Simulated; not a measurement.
# Zr2Ge2Sc6, HSE06: a self-consistent calculation at fixed positions

Program: an electronic-structure code (development build), plane waves with its own PAW datasets. The cell is a known structure type with other elements put in, at an estimated volume. It was generated, and needn't be a real material.

## Input

Lengths are in Å, energies in eV and positions fractional. Keys for the starting density, mixing and convergence are left out.

```yaml
crystal:
  lattice:
    - [6.232214, 0.0, 0.0]
    - [-3.116107, 5.397263, 0.0]
    - [-3.116107, 1.799088, 5.933789]
  atoms:
    - { symbol: Zr, position: [0.36388, 0.63612, 0.09164] }
    - { symbol: Zr, position: [0.63612, 0.36388, 0.90836] }
    - { symbol: Ge, position: [0.15687, 0.84313, 0.47061] }
    - { symbol: Ge, position: [0.84313, 0.15687, 0.52939] }
    - { symbol: Sc, position: [0.5599, 0.796, 0.7221] }
    - { symbol: Sc, position: [0.204, 0.0418, 0.7221] }
    - { symbol: Sc, position: [0.9582, 0.4401, 0.7221] }
    - { symbol: Sc, position: [0.4401, 0.204, 0.2779] }
    - { symbol: Sc, position: [0.796, 0.9582, 0.2779] }
    - { symbol: Sc, position: [0.0418, 0.5599, 0.2779] }
kpoints:
  mp_grid: { grid: [2, 2, 2], shift: [0, 0, 0] }
magnetization:
  spin_polarized: false
scf:
  occupations: { method: fermi_dirac }
hamiltonian:
  pseudopotentials: { kind: paw }
  xc: hse06
basis:
  ecutwfc: 420
```

## Result

The hybrid ran on the mesh above. Its free energy and density were then corrected to a 4×4×3 mesh, by adding the change that a PBE run showed between the two meshes.

- Free energy: -29770.5066 eV per cell, -2977.0507 eV per atom (its zero depends on the PAW datasets)
- Valence electrons: 118
- k-points at the start of the run: 4
- Spin: not polarised

Electrons near each atom are the smooth valence density's integral over a sphere (radii in Å: Zr 1.40, Ge 1.40, Sc 1.40). The spheres may overlap, only waves up to 11 Å⁻¹ are summed, and the values aren't ionic charges.

| Atom | Electrons |
|---|---|
| Zr 1 | 10.31 |
| Zr 2 | 10.31 |
| Ge 3 | 14.01 |
| Ge 4 | 14.01 |
| Sc 5 | 9.92 |
| Sc 6 | 9.92 |
| Sc 7 | 9.92 |
| Sc 8 | 9.92 |
| Sc 9 | 9.92 |
| Sc 10 | 9.92 |

Long-wave Fourier components of the smooth valence density, as its integral over the cell times exp(-iG·r), in electrons:

| h k l | d, Å | Re | Im |
|---|---|---|---|
| 0 0 1 | 5.934 | -18.2 | 0.00 |
| 0 1 0 | 5.165 | 7.16 | 0.00 |
| 1 0 0 | 5.165 | 7.16 | 0.00 |
| 1 -1 -1 | 5.165 | 7.16 | 0.00 |
| 0 1 1 | 4.615 | -18.2 | 0.00 |
| 1 0 -1 | 4.615 | -18.2 | 0.00 |
| 1 -1 0 | 4.615 | -18.2 | 0.00 |
| 0 1 -1 | 3.434 | -23.9 | 0.00 |
| 1 0 1 | 3.434 | -23.9 | 0.00 |
| 1 -1 -2 | 3.434 | -23.9 | 0.00 |
| 1 1 0 | 3.116 | 14.2 | 0.00 |
| 1 -2 -1 | 3.116 | 14.2 | 0.00 |
| 2 -1 -1 | 3.116 | 14.2 | 0.00 |
| 0 1 2 | 2.972 | 6.57 | 0.00 |

This state isn't known to be the ground state.
